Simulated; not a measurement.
# SnH6K2O6, PBE: a self-consistent calculation at fixed positions

Program: an electronic-structure code (development build), plane waves with its own PAW datasets. The cell is a slab in vacuum. It was generated, and needn't be a real material.

## Input

Lengths are in Å, energies in eV and positions fractional. Keys for the starting density, mixing and convergence are left out.

```yaml
crystal:
  lattice:
    - [5.687516, 0.0, 0.0]
    - [1.911869, 5.288717, 0.0]
    - [0.0, 0.0, 14.56862]
  atoms:
    - { symbol: Sn, position: [0.13602, 0.124084, 0.177705] }
    - { symbol: H, position: [0.313877, 0.431404, 0.106228] }
    - { symbol: H, position: [0.014321, 0.455565, 0.303344] }
    - { symbol: H, position: [0.551008, 0.984699, 0.262183] }
    - { symbol: H, position: [0.944817, 0.829497, 0.245074] }
    - { symbol: H, position: [0.233742, 0.798224, 0.048975] }
    - { symbol: H, position: [0.706828, 0.262283, 0.094519] }
    - { symbol: K, position: [0.487738, 0.488684, 0.273986] }
    - { symbol: K, position: [0.765175, 0.766845, 0.074599] }
    - { symbol: O, position: [0.372834, 0.24713, 0.106046] }
    - { symbol: O, position: [0.973744, 0.463765, 0.237635] }
    - { symbol: O, position: [0.385059, 0.002715, 0.28003] }
    - { symbol: O, position: [0.878975, 0.996036, 0.24733] }
    - { symbol: O, position: [0.294681, 0.779419, 0.117431] }
    - { symbol: O, position: [0.872565, 0.252278, 0.072258] }
kpoints:
  mp_grid: { grid: [4, 4, 1], shift: [0.0, 0.0, 0.0] }
magnetization:
  spin_polarized: false
scf:
  occupations: { method: cold, width: 0.1177 }
  lower_state_search: "off"
hamiltonian:
  pseudopotentials: { kind: paw }
  xc: pbe
basis:
  ecutwfc: 420
```

## Result

- Free energy: -12603.1305 eV per cell, -840.2087 eV per atom (its zero depends on the PAW datasets)
- Energy extrapolated to zero smearing: -12603.1305 eV per cell
- Valence electrons: 74
- k-points at the start of the run: 10
- Spin: not polarised

Electrons near each atom are the smooth valence density's integral over a sphere (radii in Å: Sn 1.40, H 0.66, K 1.40, O 0.95). The spheres may overlap, only waves up to 11 Å⁻¹ are summed, and the values aren't ionic charges.

| Atom | Electrons |
|---|---|
| Sn 1 | 12.89 |
| H 2 | 1.05 |
| H 3 | 1.02 |
| H 4 | 1.11 |
| H 5 | 1.32 |
| H 6 | 0.88 |
| H 7 | 1.03 |
| K 8 | 7.84 |
| K 9 | 7.84 |
| O 10 | 5.88 |
| O 11 | 5.86 |
| O 12 | 5.89 |
| O 13 | 5.93 |
| O 14 | 5.80 |
| O 15 | 5.83 |

Long-wave Fourier components of the smooth valence density, as its integral over the cell times exp(-iG·r), in electrons:

| h k l | d, Å | Re | Im |
|---|---|---|---|
| 0 0 1 | 14.569 | 28.4 | -57.1 |
| 0 0 2 | 7.284 | -23.1 | -30.4 |
| 1 0 0 | 5.349 | 5.06 | -6.42 |
| 0 1 0 | 5.289 | 8.53 | -8.31 |
| 1 0 1 | 5.021 | -2.86 | -4.48 |
| 1 0 -1 | 5.021 | 12.7 | 3.36 |
| 0 1 1 | 4.971 | -3.35 | -9.85 |
| 0 1 -1 | 4.971 | 11.7 | 4.13 |
| 0 0 3 | 4.856 | -8.70 | 2.20 |
| 1 1 0 | 4.629 | -1.09 | -11.1 |
| 1 1 1 | 4.412 | -10.4 | -4.26 |
| 1 1 -1 | 4.412 | 8.01 | -5.08 |
| 1 0 2 | 4.311 | -7.47 | 0.61 |
| 1 0 -2 | 4.311 | 3.04 | 15.3 |

This state isn't known to be the ground state.
